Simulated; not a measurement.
# F12Hg2Pd2, a composed functional: a self-consistent calculation at fixed positions

Program: an electronic-structure code (development build), plane waves with its own PAW datasets. The cell is a slab in vacuum. It was generated, and needn't be a real material.

## Input

Lengths are in Å, energies in eV and positions fractional. Keys for the starting density, mixing and convergence are left out.

```yaml
crystal:
  lattice:
    - [5.27639, 0.0, 0.0]
    - [-0.05639, -7.708391, 0.0]
    - [0.0, 0.0, 21.83711733]
  atoms:
    - { symbol: F, position: [0.75034, 0.323644, 0.39075435] }
    - { symbol: F, position: [0.247837, 0.77917, 0.5226231] }
    - { symbol: F, position: [0.741941, 0.624412, 0.47716667] }
    - { symbol: F, position: [0.241198, 0.07626, 0.61075448] }
    - { symbol: F, position: [0.239349, 0.472277, 0.4361405] }
    - { symbol: F, position: [0.742147, 0.921321, 0.56723563] }
    - { symbol: F, position: [0.079031, 0.83119, 0.38924552] }
    - { symbol: F, position: [0.583877, 0.275452, 0.52399256] }
    - { symbol: F, position: [0.589746, 0.973298, 0.43703163] }
    - { symbol: F, position: [0.075238, 0.426805, 0.56675552] }
    - { symbol: F, position: [0.086032, 0.126966, 0.47715841] }
    - { symbol: F, position: [0.57807, 0.576336, 0.60989938] }
    - { symbol: Hg, position: [0.922248, 0.569658, 0.39144529] }
    - { symbol: Hg, position: [0.417152, 0.029133, 0.52609194] }
    - { symbol: Pd, position: [0.910901, 0.070741, 0.39154214] }
    - { symbol: Pd, position: [0.415461, 0.5206, 0.52168945] }
kpoints:
  mp_grid: { grid: [4, 3, 1], shift: [0.0, 0.0, 0.0] }
magnetization:
  spin_polarized: false
scf:
  occupations: { method: fermi_dirac }
  lower_state_search: "off"
hamiltonian:
  pseudopotentials: { kind: paw }
  xc: { exchange: rpbe, correlation: lyp }
efield:
  axis: 3
  dipole_correction: true
  amplitude: -0.016
basis:
  ecutwfc: 420
```

## Result

- Free energy: -51301.4677 eV per cell, -3206.3417 eV per atom (its zero depends on the PAW datasets)
- Energy extrapolated to zero smearing: -51301.2641 eV per cell
- Valence electrons: 160
- k-points at the start of the run: 7
- Spin: not polarised

Electrons near each atom are the smooth valence density's integral over a sphere (radii in Å: F 0.96, Hg 1.40, Pd 1.40). The spheres may overlap, only waves up to 11 Å⁻¹ are summed, and the values aren't ionic charges.

| Atom | Electrons |
|---|---|
| F 1 | 6.64 |
| F 2 | 6.60 |
| F 3 | 6.63 |
| F 4 | 6.48 |
| F 5 | 6.67 |
| F 6 | 6.50 |
| F 7 | 6.64 |
| F 8 | 6.62 |
| F 9 | 6.62 |
| F 10 | 6.45 |
| F 11 | 6.59 |
| F 12 | 6.43 |
| Hg 13 | 18.52 |
| Hg 14 | 18.52 |
| Pd 15 | 16.92 |
| Pd 16 | 16.79 |

Long-wave Fourier components of the smooth valence density, as its integral over the cell times exp(-iG·r), in electrons:

| h k l | d, Å | Re | Im |
|---|---|---|---|
| 0 0 1 | 21.837 | -141 | -17.4 |
| 0 0 2 | 10.919 | 92.4 | 24.1 |
| 0 1 0 | 7.708 | 0.25 | -0.62 |
| 0 0 3 | 7.279 | -35.4 | -15.5 |
| 0 1 1 | 7.269 | 0.10 | 2.29 |
| 0 1 -1 | 7.269 | -0.96 | -0.83 |
| 0 1 2 | 6.297 | 0.02 | -3.54 |
| 0 1 -2 | 6.297 | 1.64 | 1.61 |
| 0 0 4 | 5.459 | -7.57 | -4.79 |
| 0 1 3 | 5.292 | -0.39 | 3.94 |
| 0 1 -3 | 5.292 | -1.93 | -1.68 |
| 1 0 0 | 5.276 | 0.81 | 0.50 |
| 1 0 1 | 5.129 | 19.9 | -22.8 |
| 1 0 -1 | 5.129 | -9.64 | 28.5 |

This state isn't known to be the ground state.
